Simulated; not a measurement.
# Br6Ti2Bi2, a composed functional: a self-consistent calculation at fixed positions

Program: an electronic-structure code (development build), plane waves with its own PAW datasets. The cell is a known structure type with other elements put in, at an estimated volume. It was generated, and needn't be a real material.

## Input

Lengths are in Å, energies in eV and positions fractional. Keys for the starting density, mixing and convergence are left out.

```yaml
crystal:
  lattice:
    - [3.656292, 6.332884, 0.0]
    - [-3.656292, 6.332884, 0.0]
    - [0.0, 0.0, 6.071852]
  atoms:
    - { symbol: Br, position: [0.163, 0.163, 0.25] }
    - { symbol: Br, position: [0.837, 0.326, 0.75] }
    - { symbol: Br, position: [0.674, 0.163, 0.25] }
    - { symbol: Br, position: [0.837, 0.837, 0.75] }
    - { symbol: Br, position: [0.163, 0.674, 0.25] }
    - { symbol: Br, position: [0.326, 0.837, 0.75] }
    - { symbol: Ti, position: [0.0, 0.0, 0.0] }
    - { symbol: Ti, position: [0.0, 0.0, 0.5] }
    - { symbol: Bi, position: [0.3333, 0.3334, 0.75] }
    - { symbol: Bi, position: [0.6666, 0.6667, 0.25] }
kpoints:
  mp_grid: { grid: [3, 3, 3], shift: [0.0, 0.0, 0.5] }
magnetization:
  spin_polarized: false
scf:
  occupations: { method: fermi_dirac, width: 0.0225 }
  lower_state_search: "off"
hamiltonian:
  pseudopotentials: { kind: paw }
  xc: { exchange: { pbe: 0.61, rpbe: 0.39 }, correlation: lyp }
basis:
  ecutwfc: 420
```

## Result

- Free energy: -46495.1733 eV per cell, -4649.5173 eV per atom (its zero depends on the PAW datasets)
- Energy extrapolated to zero smearing: -46495.1529 eV per cell
- Valence electrons: 96
- k-points at the start of the run: 8
- Spin: not polarised

Electrons near each atom are the smooth valence density's integral over a sphere (radii in Å: Br 1.40, Ti 1.40, Bi 1.40). The spheres may overlap, only waves up to 11 Å⁻¹ are summed, and the values aren't ionic charges.

| Atom | Electrons |
|---|---|
| Br 1 | 6.13 |
| Br 2 | 6.13 |
| Br 3 | 6.13 |
| Br 4 | 6.13 |
| Br 5 | 6.13 |
| Br 6 | 6.13 |
| Ti 7 | 10.97 |
| Ti 8 | 10.97 |
| Bi 9 | 12.66 |
| Bi 10 | 12.66 |

Long-wave Fourier components of the smooth valence density, as its integral over the cell times exp(-iG·r), in electrons:

| h k l | d, Å | Re | Im |
|---|---|---|---|
| 1 1 0 | 6.333 | 14.8 | 0.00 |
| 0 1 0 | 6.333 | 14.8 | 0.00 |
| 1 0 0 | 6.333 | 14.8 | 0.00 |
| 1 1 1 | 4.383 | -11.0 | 0.00 |
| 1 1 -1 | 4.383 | 11.0 | 0.00 |
| 0 1 1 | 4.383 | 11.0 | -0.01 |
| 0 1 -1 | 4.383 | -11.0 | 0.01 |
| 1 0 1 | 4.383 | 11.0 | 0.01 |
| 1 0 -1 | 4.383 | -11.0 | -0.01 |
| 1 2 0 | 3.656 | 27.9 | -0.01 |
| 2 1 0 | 3.656 | 27.9 | 0.01 |
| 1 -1 0 | 3.656 | 27.9 | 0.01 |
| 2 2 0 | 3.166 | -2.42 | 0.00 |
| 0 2 0 | 3.166 | -2.41 | 0.01 |

This state isn't known to be the ground state.
